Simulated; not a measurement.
# Ca4Si4Mg4, a composed functional: a self-consistent calculation at fixed positions

Program: an electronic-structure code (development build), plane waves with its own PAW datasets. The cell matches entry 4000953 of the Crystallography Open Database, at 1.002 times its volume per atom.

## Input

Lengths are in Å, energies in eV and positions fractional. Keys for the starting density, mixing and convergence are left out.

```yaml
crystal:
  lattice:
    - [7.446582, 0.0, 0.0]
    - [0.0, 4.413308, 0.0]
    - [0.0, 0.0, 8.298221]
  atoms:
    - { symbol: Ca, position: [0.01955, 0.25, 0.68067] }
    - { symbol: Ca, position: [0.48045, 0.75, 0.18067] }
    - { symbol: Ca, position: [0.51955, 0.25, 0.81933] }
    - { symbol: Ca, position: [0.98045, 0.75, 0.31933] }
    - { symbol: Si, position: [0.27059, 0.25, 0.3856] }
    - { symbol: Si, position: [0.22941, 0.75, 0.8856] }
    - { symbol: Si, position: [0.77059, 0.25, 0.1144] }
    - { symbol: Si, position: [0.72941, 0.75, 0.6144] }
    - { symbol: Mg, position: [0.14414, 0.25, 0.06382] }
    - { symbol: Mg, position: [0.35586, 0.75, 0.56382] }
    - { symbol: Mg, position: [0.64414, 0.25, 0.43618] }
    - { symbol: Mg, position: [0.85586, 0.75, 0.93618] }
kpoints:
  mp_grid: { grid: [3, 4, 2], shift: [0.5, 0.0, 0.0] }
magnetization:
  spin_polarized: false
scf:
  occupations: { method: fermi_dirac }
  lower_state_search: "off"
hamiltonian:
  pseudopotentials: { kind: paw }
  xc: { exchange: rpw86, correlation: lda }
basis:
  ecutwfc: 420
```

## Result

- Free energy: -17865.0089 eV per cell, -1488.7507 eV per atom (its zero depends on the PAW datasets)
- Energy extrapolated to zero smearing: -17864.9939 eV per cell
- Valence electrons: 96
- k-points at the start of the run: 12
- Spin: not polarised

Electrons near each atom are the smooth valence density's integral over a sphere (radii in Å: Ca 1.40, Si 1.40, Mg 1.40). The spheres may overlap, only waves up to 11 Å⁻¹ are summed, and the values aren't ionic charges.

| Atom | Electrons |
|---|---|
| Ca 1 | 8.47 |
| Ca 2 | 8.47 |
| Ca 3 | 8.47 |
| Ca 4 | 8.47 |
| Si 5 | 3.36 |
| Si 6 | 3.36 |
| Si 7 | 3.36 |
| Si 8 | 3.36 |
| Mg 9 | 9.01 |
| Mg 10 | 9.01 |
| Mg 11 | 9.01 |
| Mg 12 | 9.01 |

Long-wave Fourier components of the smooth valence density, as its integral over the cell times exp(-iG·r), in electrons:

| h k l | d, Å | Re | Im |
|---|---|---|---|
| 1 0 1 | 5.542 | 7.55 | 0.00 |
| 1 0 -1 | 5.542 | 7.55 | 0.00 |
| 0 0 2 | 4.149 | 5.64 | 0.00 |
| 0 1 1 | 3.897 | 6.63 | 0.00 |
| 0 1 -1 | 3.897 | -6.63 | 0.00 |
| 2 0 0 | 3.723 | 10.6 | 0.00 |
| 1 0 2 | 3.624 | -12.3 | 0.00 |
| 1 0 -2 | 3.624 | 12.3 | 0.00 |
| 1 1 1 | 3.452 | -15.5 | 0.00 |
| 1 1 -1 | 3.452 | -15.5 | 0.00 |
| 1 -1 1 | 3.452 | 15.5 | 0.00 |
| 1 -1 -1 | 3.452 | 15.5 | 0.00 |
| 2 0 1 | 3.397 | -4.70 | 0.00 |
| 2 0 -1 | 3.397 | 4.70 | 0.00 |

This state isn't known to be the ground state.
